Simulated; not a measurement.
# Hg2P2O8Li2, PBE: a self-consistent calculation at fixed positions

Program: an electronic-structure code (development build), plane waves with its own PAW datasets. The cell is strained, with displaced atoms. It was generated, and needn't be a real material.

## Input

Lengths are in Å, energies in eV and positions fractional. Keys for the starting density, mixing and convergence are left out.

```yaml
crystal:
  lattice:
    - [4.516228, -0.003105, 0.003842]
    - [-0.003105, 4.528483, 0.007987]
    - [0.006733, 0.013995, 7.929035]
  atoms:
    - { symbol: Hg, position: [0.508219, 0.99879, 0.148605] }
    - { symbol: Hg, position: [0.997471, 0.497431, 0.843073] }
    - { symbol: P, position: [0.006784, 0.505866, 0.252321] }
    - { symbol: P, position: [0.494008, 0.010472, 0.741916] }
    - { symbol: O, position: [0.191442, 0.30287, 0.142017] }
    - { symbol: O, position: [0.32051, 0.82427, 0.864223] }
    - { symbol: O, position: [0.823391, 0.680002, 0.136515] }
    - { symbol: O, position: [0.684133, 0.19075, 0.860572] }
    - { symbol: O, position: [0.191529, 0.708054, 0.371368] }
    - { symbol: O, position: [0.693522, 0.811252, 0.632057] }
    - { symbol: O, position: [0.79755, 0.294808, 0.368319] }
    - { symbol: O, position: [0.304626, 0.195242, 0.626823] }
    - { symbol: Li, position: [0.497386, 0.489842, 0.497304] }
    - { symbol: Li, position: [0.998088, 0.010409, 0.503278] }
kpoints:
  mp_grid: { grid: [4, 4, 3], shift: [0.5, 0.0, 0.0] }
magnetization:
  spin_polarized: false
scf:
  occupations: { method: cold, width: 0.0219 }
  lower_state_search: "off"
hamiltonian:
  pseudopotentials: { kind: paw }
  xc: pbe
basis:
  ecutwfc: 420
```

## Result

- Free energy: -34090.9145 eV per cell, -2435.0653 eV per atom (its zero depends on the PAW datasets)
- Energy extrapolated to zero smearing: -34090.9145 eV per cell
- Valence electrons: 104
- k-points at the start of the run: 24
- Spin: not polarised

Electrons near each atom are the smooth valence density's integral over a sphere (radii in Å: Hg 1.40, P 1.39, O 0.95, Li 1.40). The spheres may overlap, only waves up to 11 Å⁻¹ are summed, and the values aren't ionic charges.

| Atom | Electrons |
|---|---|
| Hg 1 | 18.67 |
| Hg 2 | 18.62 |
| P 3 | 9.82 |
| P 4 | 10.32 |
| O 5 | 5.95 |
| O 6 | 5.95 |
| O 7 | 6.00 |
| O 8 | 5.97 |
| O 9 | 5.87 |
| O 10 | 5.90 |
| O 11 | 5.83 |
| O 12 | 5.95 |
| Li 13 | 3.74 |
| Li 14 | 3.92 |

Long-wave Fourier components of the smooth valence density, as its integral over the cell times exp(-iG·r), in electrons:

| h k l | d, Å | Re | Im |
|---|---|---|---|
| 0 0 1 | 7.929 | 14.4 | 0.42 |
| 0 1 0 | 4.529 | 1.28 | -0.98 |
| 1 0 0 | 4.516 | -0.28 | 0.82 |
| 0 0 2 | 3.965 | -15.4 | -0.66 |
| 0 1 1 | 3.938 | 0.52 | -8.36 |
| 1 0 1 | 3.927 | -0.45 | 8.78 |
| 0 1 -1 | 3.926 | -0.21 | 8.84 |
| 1 0 -1 | 3.921 | -0.64 | -7.47 |
| 1 -1 0 | 3.200 | -30.8 | -0.49 |
| 1 1 0 | 3.196 | -30.5 | 0.27 |
| 0 1 2 | 2.988 | 1.37 | -22.1 |
| 1 0 2 | 2.982 | -1.11 | 21.6 |
| 0 1 -2 | 2.978 | 1.04 | 22.5 |
| 1 0 -2 | 2.977 | -1.44 | -22.6 |

This state isn't known to be the ground state.
